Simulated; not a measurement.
# Li2SnCu, PBEsol: a self-consistent calculation at fixed positions

Program: an electronic-structure code (development build), plane waves with its own PAW datasets. The cell is disordered. It was generated, and needn't be a real material.

## Input

Lengths are in Å, energies in eV and positions fractional. Keys for the starting density, mixing and convergence are left out.

```yaml
crystal:
  lattice:
    - [3.5331, -0.617564, -0.790987]
    - [-0.480319, 4.359086, -0.095961]
    - [0.283031, 0.045114, 4.370368]
  atoms:
    - { symbol: Li, position: [0.370692, 0.368859, 0.00596] }
    - { symbol: Sn, position: [0.030932, 0.79676, 0.135507] }
    - { symbol: Cu, position: [0.797461, 0.441216, 0.584398] }
    - { symbol: Li, position: [0.475482, 0.872435, 0.712401] }
kpoints:
  mp_grid: { grid: [5, 4, 4], shift: [0.5, 0.0, 0.5] }
magnetization:
  spin_polarized: false
scf:
  occupations: { method: fermi_dirac }
  lower_state_search: "off"
hamiltonian:
  pseudopotentials: { kind: paw }
  xc: pbesol
basis:
  ecutwfc: 420
```

## Result

- Free energy: -12944.2165 eV per cell, -3236.0541 eV per atom (its zero depends on the PAW datasets)
- Energy extrapolated to zero smearing: -12944.1923 eV per cell
- Valence electrons: 39
- k-points at the start of the run: 40
- Spin: not polarised

Electrons near each atom are the smooth valence density's integral over a sphere (radii in Å: Li 1.40, Sn 1.40, Cu 1.40). The spheres may overlap, only waves up to 11 Å⁻¹ are summed, and the values aren't ionic charges.

| Atom | Electrons |
|---|---|
| Li 1 | 3.02 |
| Sn 2 | 12.35 |
| Cu 3 | 18.38 |
| Li 4 | 3.00 |

Long-wave Fourier components of the smooth valence density, as the integral over the cell of the density times exp(-iG·r), in electrons:

| h k l | d, Å | Re | Im |
|---|---|---|---|
| 0 0 1 | 4.319 | -5.61 | 2.60 |
| 0 1 0 | 4.218 | -12.3 | 3.95 |
| 1 0 0 | 3.490 | 10.2 | 11.2 |
| 1 -1 0 | 3.145 | -7.94 | -19.0 |
| 0 1 -1 | 3.117 | 4.58 | 15.7 |
| 1 0 -1 | 2.965 | 8.62 | -8.70 |
| 0 1 1 | 2.927 | 18.6 | 0.56 |
| 1 -1 -1 | 2.676 | 10.9 | 10.5 |
| 1 0 1 | 2.518 | -6.96 | -17.6 |
| 1 -1 1 | 2.427 | 8.58 | -1.63 |
| 1 1 0 | 2.387 | 2.87 | -6.91 |
| 1 1 -1 | 2.235 | -10.2 | 18.4 |
| 0 0 2 | 2.159 | 5.29 | -16.9 |
| 0 2 0 | 2.109 | 3.98 | 14.0 |

This state isn't known to be the ground state.
